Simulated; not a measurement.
# Sr2Ir2O4, a composed functional +U: a self-consistent calculation at fixed positions

Program: an electronic-structure code (development build), plane waves with its own PAW datasets. The cell is a known structure type with other elements put in, then strained and with its atoms displaced. It was generated, and needn't be a real material.

## Input

Lengths are in Å, energies in eV and positions fractional. Keys for the starting density, mixing and convergence are left out.

```yaml
crystal:
  lattice:
    - [3.75505, 0.000156, -0.010558]
    - [1.877169, -8.621736, -0.022353]
    - [0.011543, -0.008171, -4.106798]
  atoms:
    - { symbol: Sr, position: [0.319942, 0.338939, 0.746318] }
    - { symbol: Sr, position: [0.672795, 0.677345, 0.230487] }
    - { symbol: Ir, position: [0.052598, 0.877181, 0.755545] }
    - { symbol: Ir, position: [0.905795, 0.116565, 0.264866] }
    - { symbol: O, position: [0.920707, 0.122076, 0.767526] }
    - { symbol: O, position: [0.041628, 0.883002, 0.297644] }
    - { symbol: O, position: [0.185527, 0.651685, 0.724338] }
    - { symbol: O, position: [0.83586, 0.373334, 0.239464] }
kpoints:
  mp_grid: { grid: [5, 2, 5], shift: [0.5, 0.0, 0.0] }
magnetization:
  spin_polarized: false
scf:
  occupations: { method: fermi_dirac }
  lower_state_search: "off"
hamiltonian:
  pseudopotentials: { kind: paw }
  xc:
    exchange: { pbe: { weight: 1.0, kappa: 1.275, mu: 0.1868 } }
    correlation: { pbe: { weight: 1.0, beta: 0.0523 } }
  hubbard:
    projectors: all-electron-ortho-atomic
    sites: [{ species: Ir, l: d, u_eff: 2.78 }]
basis:
  ecutwfc: 420
```

## Result

- Free energy: -33134.0569 eV per cell, -4141.7571 eV per atom (its zero depends on the PAW datasets)
- Energy extrapolated to zero smearing: -33133.9181 eV per cell
- Valence electrons: 78
- k-points at the start of the run: 26
- Spin: not polarised

Electrons near each atom are the smooth valence density's integral over a sphere (radii in Å: Sr 1.40, Ir 1.40, O 0.95). The spheres may overlap, only waves up to 11 Å⁻¹ are summed, and the values aren't ionic charges.

| Atom | Electrons |
|---|---|
| Sr 1 | 8.02 |
| Sr 2 | 8.05 |
| Ir 3 | 16.32 |
| Ir 4 | 16.02 |
| O 5 | 5.69 |
| O 6 | 5.77 |
| O 7 | 5.64 |
| O 8 | 5.55 |

Eigenvalues of the Hubbard occupation matrices (for one spin):

- Ir 3 5d: 0.37 0.81 0.85 0.90 0.94
- Ir 4 5d: 0.35 0.81 0.87 0.88 0.95

Long-wave Fourier components of the smooth valence density, as its integral over the cell times exp(-iG·r), in electrons:

| h k l | d, Å | Re | Im |
|---|---|---|---|
| 0 1 0 | 8.622 | 15.5 | 1.31 |
| 0 2 0 | 4.311 | -6.31 | 1.09 |
| 0 0 1 | 4.107 | -1.55 | 0.20 |
| 0 1 1 | 3.713 | -8.50 | -0.57 |
| 0 1 -1 | 3.702 | 6.08 | -0.35 |
| 1 0 0 | 3.669 | 28.9 | 3.40 |
| 1 1 0 | 3.669 | 28.3 | 3.82 |
| 1 -1 0 | 3.144 | 11.6 | 1.92 |
| 1 2 0 | 3.143 | 15.1 | 3.27 |
| 0 2 1 | 2.979 | -10.6 | -1.68 |
| 0 2 -1 | 2.968 | 9.97 | 1.59 |
| 0 3 0 | 2.874 | -1.48 | -3.60 |
| 1 1 1 | 2.745 | -18.4 | -0.79 |
| 1 0 1 | 2.743 | 18.3 | 1.87 |

This state isn't known to be the ground state.
